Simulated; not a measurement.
# F6CrK2, a composed functional +U: a self-consistent calculation at fixed positions

Program: an electronic-structure code (development build), plane waves with its own PAW datasets. The cell is a crystal's, with a point defect. It was generated, and needn't be a real material.

## Input

Lengths are in Å, energies in eV and positions fractional. Keys for the starting density, mixing and convergence are left out.

```yaml
crystal:
  lattice:
    - [-0.368812, 5.860778, 0.157595]
    - [2.822944, 3.055661, 4.371438]
    - [2.817715, 2.823241, -4.210291]
  atoms:
    - { symbol: F, position: [0.979405, 0.245181, 0.237546] }
    - { symbol: F, position: [0.043102, 0.763772, 0.726489] }
    - { symbol: F, position: [0.480997, 0.256537, 0.770266] }
    - { symbol: F, position: [0.488132, 0.776045, 0.221697] }
    - { symbol: F, position: [0.467244, 0.277189, 0.27278] }
    - { symbol: F, position: [0.579296, 0.706298, 0.69531] }
    - { symbol: Cr, position: [0.505485, 0.513225, 0.495165] }
    - { symbol: K, position: [0.018329, 0.239843, 0.765985] }
    - { symbol: K, position: [0.027079, 0.742336, 0.245594] }
kpoints:
  mp_grid: { grid: [4, 4, 4], shift: [0.5, 0.0, 0.0] }
magnetization:
  spin_polarized: false
scf:
  occupations: { method: fermi_dirac, width: 0.0217 }
  lower_state_search: "off"
hamiltonian:
  pseudopotentials: { kind: paw }
  xc: { exchange: { rpbe: 0.12, pbe: 0.88 }, correlation: vwn5 }
  hubbard:
    projectors: all-electron-ortho-atomic
    sites: [{ species: Cr, l: d, u_eff: 1.25 }]
basis:
  ecutwfc: 420
```

## Result

- Free energy: -11433.8589 eV per cell, -1270.4288 eV per atom (its zero depends on the PAW datasets)
- Energy extrapolated to zero smearing: -11433.8447 eV per cell
- Valence electrons: 74
- k-points at the start of the run: 32
- Spin: not polarised

Electrons near each atom are the smooth valence density's integral over a sphere (radii in Å: F 0.96, Cr 1.40, K 1.40). The spheres may overlap, only waves up to 11 Å⁻¹ are summed, and the values aren't ionic charges.

| Atom | Electrons |
|---|---|
| F 1 | 6.63 |
| F 2 | 6.64 |
| F 3 | 6.60 |
| F 4 | 6.60 |
| F 5 | 6.61 |
| F 6 | 6.63 |
| Cr 7 | 13.14 |
| K 8 | 7.82 |
| K 9 | 7.81 |

Eigenvalues of the Hubbard occupation matrices (for one spin):

- Cr 7 3d: 0.21 0.29 0.35 0.36 0.86

Long-wave Fourier components of the smooth valence density, as its integral over the cell times exp(-iG·r), in electrons:

| h k l | d, Å | Re | Im |
|---|---|---|---|
| 1 1 0 | 4.961 | 12.3 | -1.52 |
| 0 1 0 | 4.925 | -12.5 | 0.64 |
| 0 0 1 | 4.904 | -12.0 | -0.74 |
| 1 0 1 | 4.718 | 10.7 | -0.16 |
| 1 0 0 | 4.322 | -9.98 | -1.86 |
| 0 1 -1 | 4.286 | 10.5 | -3.21 |
| 1 1 1 | 4.070 | -10.4 | -0.97 |
| 1 1 -1 | 3.100 | -8.35 | 1.31 |
| 1 2 0 | 3.013 | -7.74 | 1.82 |
| 0 1 1 | 2.999 | 9.50 | -3.54 |
| 1 -1 1 | 2.989 | -7.75 | 5.82 |
| 2 1 1 | 2.928 | 9.10 | -0.41 |
| 1 0 2 | 2.893 | -8.12 | 2.30 |
| 1 2 -1 | 2.624 | 12.0 | -2.93 |

This state isn't known to be the ground state.
